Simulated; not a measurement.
# Lu2As2O8, r2SCAN: a self-consistent calculation at fixed positions

Program: an electronic-structure code (development build), plane waves with its own PAW datasets. The cell is strained, with displaced atoms. It was generated, and needn't be a real material.

## Input

Lengths are in Å, energies in eV and positions fractional. Keys for the starting density, mixing and convergence are left out.

```yaml
crystal:
  lattice:
    - [-3.441863, 3.382657, 3.008124]
    - [3.498622, -3.518303, 3.222837]
    - [3.549455, 3.625895, -3.159497]
  atoms:
    - { symbol: Lu, position: [0.866607, 0.121851, 0.741633] }
    - { symbol: Lu, position: [0.121286, 0.865832, 0.244425] }
    - { symbol: As, position: [0.619455, 0.36491, 0.243034] }
    - { symbol: As, position: [0.367283, 0.627528, 0.754723] }
    - { symbol: O, position: [0.624921, 0.198918, 0.430019] }
    - { symbol: O, position: [0.187643, 0.259468, 0.557556] }
    - { symbol: O, position: [0.269185, 0.198897, 0.064593] }
    - { symbol: O, position: [0.198621, 0.634251, 0.928364] }
    - { symbol: O, position: [0.374969, 0.808137, 0.571738] }
    - { symbol: O, position: [0.803503, 0.37865, 0.073365] }
    - { symbol: O, position: [0.738616, 0.800317, 0.935656] }
    - { symbol: O, position: [0.810781, 0.735205, 0.439045] }
kpoints:
  mp_grid: { grid: [4, 4, 4], shift: [0.5, 0.5, 0.5] }
magnetization:
  spin_polarized: false
scf:
  occupations: { method: fermi_dirac }
  lower_state_search: "off"
hamiltonian:
  pseudopotentials: { kind: paw }
  xc: r2scan
basis:
  ecutwfc: 500
```

## Result

- Free energy: -43774.8185 eV per cell, -3647.9015 eV per atom (its zero depends on the PAW datasets)
- Energy extrapolated to zero smearing: -43774.8185 eV per cell
- Valence electrons: 128
- k-points at the start of the run: 32
- Spin: not polarised

Electrons near each atom are the smooth valence density's integral over a sphere (radii in Å: Lu 1.40, As 1.40, O 0.95). The spheres may overlap, only waves up to 11 Å⁻¹ are summed, and the values aren't ionic charges.

| Atom | Electrons |
|---|---|
| Lu 1 | 22.87 |
| Lu 2 | 22.92 |
| As 3 | 17.05 |
| As 4 | 16.73 |
| O 5 | 5.85 |
| O 6 | 5.78 |
| O 7 | 5.92 |
| O 8 | 5.94 |
| O 9 | 5.81 |
| O 10 | 5.90 |
| O 11 | 5.83 |
| O 12 | 5.79 |

Long-wave Fourier components of the smooth valence density, as its integral over the cell times exp(-iG·r), in electrons:

| h k l | d, Å | Re | Im |
|---|---|---|---|
| 0 0 1 | 5.045 | 0.30 | -0.14 |
| 1 -1 0 | 4.890 | -2.45 | -0.99 |
| 0 1 -1 | 4.757 | -11.3 | 0.53 |
| 0 1 0 | 4.710 | 11.1 | 0.95 |
| 1 0 -1 | 4.622 | 9.77 | -0.77 |
| 1 0 0 | 4.554 | 10.8 | 0.44 |
| 1 -1 -1 | 3.522 | 65.3 | -1.51 |
| 1 -1 1 | 3.501 | -64.9 | -2.48 |
| 1 1 -1 | 3.113 | -0.46 | 0.03 |
| 0 1 -2 | 2.864 | 1.15 | 1.27 |
| 1 0 -2 | 2.840 | -1.66 | 1.26 |
| 0 1 1 | 2.834 | -1.96 | 2.15 |
| 1 -2 1 | 2.826 | 1.42 | -0.10 |
| 1 -2 0 | 2.822 | 0.02 | 1.48 |

This state isn't known to be the ground state.
